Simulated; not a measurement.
# TlK, r2SCAN: a self-consistent calculation at fixed positions

Program: an electronic-structure code (development build), plane waves with its own PAW datasets. The cell is a known structure type with other elements put in, at an estimated volume. It was generated, and needn't be a real material.

## Input

Lengths are in Å, energies in eV and positions fractional. Keys for the starting density, mixing and convergence are left out.

```yaml
crystal:
  lattice:
    - [0.0, 3.151928, 3.151928]
    - [3.151928, 0.0, 3.151928]
    - [3.151928, 3.151928, 0.0]
  atoms:
    - { symbol: Tl, position: [0.0, 0.0, 0.0] }
    - { symbol: K, position: [0.25, 0.25, 0.25] }
kpoints:
  mp_grid: { grid: [5, 5, 5], shift: [0.0, 0.0, 0.0] }
magnetization:
  spin_polarized: false
scf:
  occupations: { method: fermi_dirac, width: 0.092 }
  lower_state_search: "off"
hamiltonian:
  pseudopotentials: { kind: paw }
  xc: r2scan
basis:
  ecutwfc: 500
```

## Result

- Free energy: -12998.4398 eV per cell, -6499.2199 eV per atom (its zero depends on the PAW datasets)
- Energy extrapolated to zero smearing: -12998.4305 eV per cell
- Valence electrons: 22
- k-points at the start of the run: 10
- Spin: not polarised

Electrons near each atom are the smooth valence density's integral over a sphere (radii in Å: Tl 1.40, K 1.40). The spheres may overlap, only waves up to 11 Å⁻¹ are summed, and the values aren't ionic charges.

| Atom | Electrons |
|---|---|
| Tl 1 | 11.41 |
| K 2 | 8.12 |

Long-wave Fourier components of the smooth valence density, as the integral over the cell of the density times exp(-iG·r), in electrons:

| h k l | d, Å | Re | Im |
|---|---|---|---|
| 0 1 0 | 3.639 | 8.26 | -5.74 |
| 1 0 0 | 3.639 | 8.26 | -5.74 |
| 1 1 1 | 3.639 | 8.26 | 5.74 |
| 0 0 1 | 3.639 | 8.26 | -5.74 |
| 0 1 1 | 3.152 | 1.99 | 0.00 |
| 1 0 1 | 3.152 | 1.99 | 0.00 |
| 1 1 0 | 3.152 | 1.99 | 0.00 |
| 1 1 2 | 2.229 | 8.21 | 0.00 |
| 1 2 1 | 2.229 | 8.21 | 0.00 |
| 1 -1 0 | 2.229 | 8.21 | 0.00 |
| 2 1 1 | 2.229 | 8.21 | 0.00 |
| 0 1 -1 | 2.229 | 8.21 | 0.00 |
| 1 0 -1 | 2.229 | 8.21 | 0.00 |
| 0 1 2 | 1.901 | 3.43 | 2.66 |

This state isn't known to be the ground state.
